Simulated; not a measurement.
# Lu4In4Rh4, PBE: a self-consistent calculation at fixed positions

Program: an electronic-structure code (development build), plane waves with its own PAW datasets. The cell is a slab in vacuum. It was generated, and needn't be a real material.

## Input

Lengths are in Å, energies in eV and positions fractional. Keys for the starting density, mixing and convergence are left out.

```yaml
crystal:
  lattice:
    - [4.270381, 0.0, 0.0]
    - [-0.298424, 8.818784, 0.0]
    - [0.0, 0.0, 16.907081]
  atoms:
    - { symbol: Lu, position: [0.211369, 0.831114, 0.353922] }
    - { symbol: Lu, position: [0.689922, 0.322285, 0.098255] }
    - { symbol: Lu, position: [0.234563, 0.652896, 0.137555] }
    - { symbol: Lu, position: [0.702035, 0.198693, 0.31193] }
    - { symbol: In, position: [0.291633, 0.433927, 0.360955] }
    - { symbol: In, position: [0.720406, 0.953172, 0.069638] }
    - { symbol: In, position: [0.28346, 0.065992, 0.176172] }
    - { symbol: In, position: [0.711973, 0.55842, 0.282034] }
    - { symbol: Rh, position: [0.186995, 0.392254, 0.237819] }
    - { symbol: Rh, position: [0.762753, 0.873527, 0.204532] }
    - { symbol: Rh, position: [0.197114, 0.169338, 0.045525] }
    - { symbol: Rh, position: [0.758028, 0.621369, 0.008646] }
kpoints:
  mp_grid: { grid: [4, 2, 1], shift: [0.0, 0.0, 0.0] }
magnetization:
  spin_polarized: false
scf:
  occupations: { method: fermi_dirac }
  lower_state_search: "off"
hamiltonian:
  pseudopotentials: { kind: paw }
  xc: pbe
basis:
  ecutwfc: 420
```

## Result

- Free energy: -106927.9454 eV per cell, -8910.6621 eV per atom (its zero depends on the PAW datasets)
- Energy extrapolated to zero smearing: -106927.7996 eV per cell
- Valence electrons: 220
- k-points at the start of the run: 6
- Spin: not polarised

Electrons near each atom are the smooth valence density's integral over a sphere (radii in Å: Lu 1.40, In 1.40, Rh 1.40). The spheres may overlap, only waves up to 11 Å⁻¹ are summed, and the values aren't ionic charges.

| Atom | Electrons |
|---|---|
| Lu 1 | 22.59 |
| Lu 2 | 22.89 |
| Lu 3 | 22.75 |
| Lu 4 | 22.76 |
| In 5 | 12.06 |
| In 6 | 11.61 |
| In 7 | 11.74 |
| In 8 | 11.70 |
| Rh 9 | 16.66 |
| Rh 10 | 16.27 |
| Rh 11 | 16.34 |
| Rh 12 | 15.90 |

Long-wave Fourier components of the smooth valence density, as its integral over the cell times exp(-iG·r), in electrons:

| h k l | d, Å | Re | Im |
|---|---|---|---|
| 0 0 1 | 16.907 | 57.1 | -153 |
| 0 1 0 | 8.819 | -9.79 | -7.19 |
| 0 0 2 | 8.454 | -31.5 | -30.2 |
| 0 1 1 | 7.819 | -10.8 | -0.27 |
| 0 1 -1 | 7.819 | 2.32 | -10.3 |
| 0 1 2 | 6.103 | -3.74 | 1.94 |
| 0 1 -2 | 6.103 | 5.55 | 1.72 |
| 0 0 3 | 5.636 | 33.0 | -26.6 |
| 0 1 3 | 4.749 | -4.11 | -16.0 |
| 0 1 -3 | 4.749 | -0.71 | -6.75 |
| 0 2 0 | 4.409 | -21.6 | 2.60 |
| 1 0 0 | 4.268 | -3.97 | 0.18 |
| 0 2 1 | 4.267 | 10.5 | -12.4 |
| 0 2 -1 | 4.267 | -17.9 | -40.0 |

This state isn't known to be the ground state.
